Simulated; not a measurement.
# Fe4Ce2, r2SCAN with spin-orbit coupling: a self-consistent calculation at fixed positions

Program: an electronic-structure code (development build), plane waves with its own PAW datasets. The cell matches entry 1540986 of the Crystallography Open Database, at 1.046 times its volume per atom.

## Input

Lengths are in Å, energies in eV and positions fractional. Keys for the starting density, mixing and convergence are left out.

```yaml
crystal:
  lattice:
    - [0.0, 3.715324, 3.715324]
    - [3.715324, 0.0, 3.715324]
    - [3.715324, 3.715324, 0.0]
  atoms:
    - { symbol: Fe, position: [0.625, 0.625, 0.625] }
    - { symbol: Fe, position: [0.125, 0.625, 0.625] }
    - { symbol: Fe, position: [0.625, 0.625, 0.125] }
    - { symbol: Fe, position: [0.625, 0.125, 0.625] }
    - { symbol: Ce, position: [0.0, 0.0, 0.0] }
    - { symbol: Ce, position: [0.25, 0.25, 0.25] }
kpoints:
  mp_grid: { grid: [4, 4, 4], shift: [0.0, 0.0, 0.0] }
magnetization:
  noncollinear: true
  spin_orbit: true
scf:
  occupations: { method: fermi_dirac }
hamiltonian:
  pseudopotentials: { kind: paw_fr }
  xc: r2scan
basis:
  ecutwfc: 500
```

## Result

- Free energy: -31085.3140 eV per cell, -5180.8857 eV per atom (its zero depends on the PAW datasets)
- Energy extrapolated to zero smearing: -31085.0961 eV per cell
- Valence electrons: 88
- k-points at the start of the run: 8
- Spin: spinor wavefunctions, with every site's spin moment under 0.01 μB

Electrons near each atom are the smooth valence density's integral over a sphere (radii in Å: Fe 1.40, Ce 1.40). The spheres may overlap, only waves up to 11 Å⁻¹ are summed, and the values aren't ionic charges.

| Atom | Electrons |
|---|---|
| Fe 1 | 15.67 |
| Fe 2 | 15.67 |
| Fe 3 | 15.67 |
| Fe 4 | 15.67 |
| Ce 5 | 9.48 |
| Ce 6 | 9.48 |

Long-wave Fourier components of the smooth valence density, as its integral over the cell times exp(-iG·r), in electrons:

| h k l | d, Å | Re | Im |
|---|---|---|---|
| 0 1 0 | 4.290 | -11.8 | 11.8 |
| 1 0 0 | 4.290 | -11.8 | 11.8 |
| 0 0 1 | 4.290 | -11.8 | 11.8 |
| 1 1 1 | 4.290 | -11.8 | -11.8 |
| 1 -1 0 | 2.627 | 6.84 | 0.00 |
| 0 1 -1 | 2.627 | 6.84 | 0.00 |
| 1 0 -1 | 2.627 | 6.84 | 0.00 |
| 1 1 2 | 2.627 | 6.84 | 0.00 |
| 1 2 1 | 2.627 | 6.84 | 0.00 |
| 2 1 1 | 2.627 | 6.84 | 0.00 |
| 0 2 1 | 2.240 | 15.4 | 15.4 |
| 1 -1 1 | 2.240 | 15.4 | -15.4 |
| 1 -1 -1 | 2.240 | 15.4 | 15.4 |
| 2 0 1 | 2.240 | 15.4 | 15.4 |

A later search on this cell and these settings reached a state 530 meV per atom lower, so the state above isn't the ground state. An open f shell has many self-consistent states, and a run often ends in a higher one.
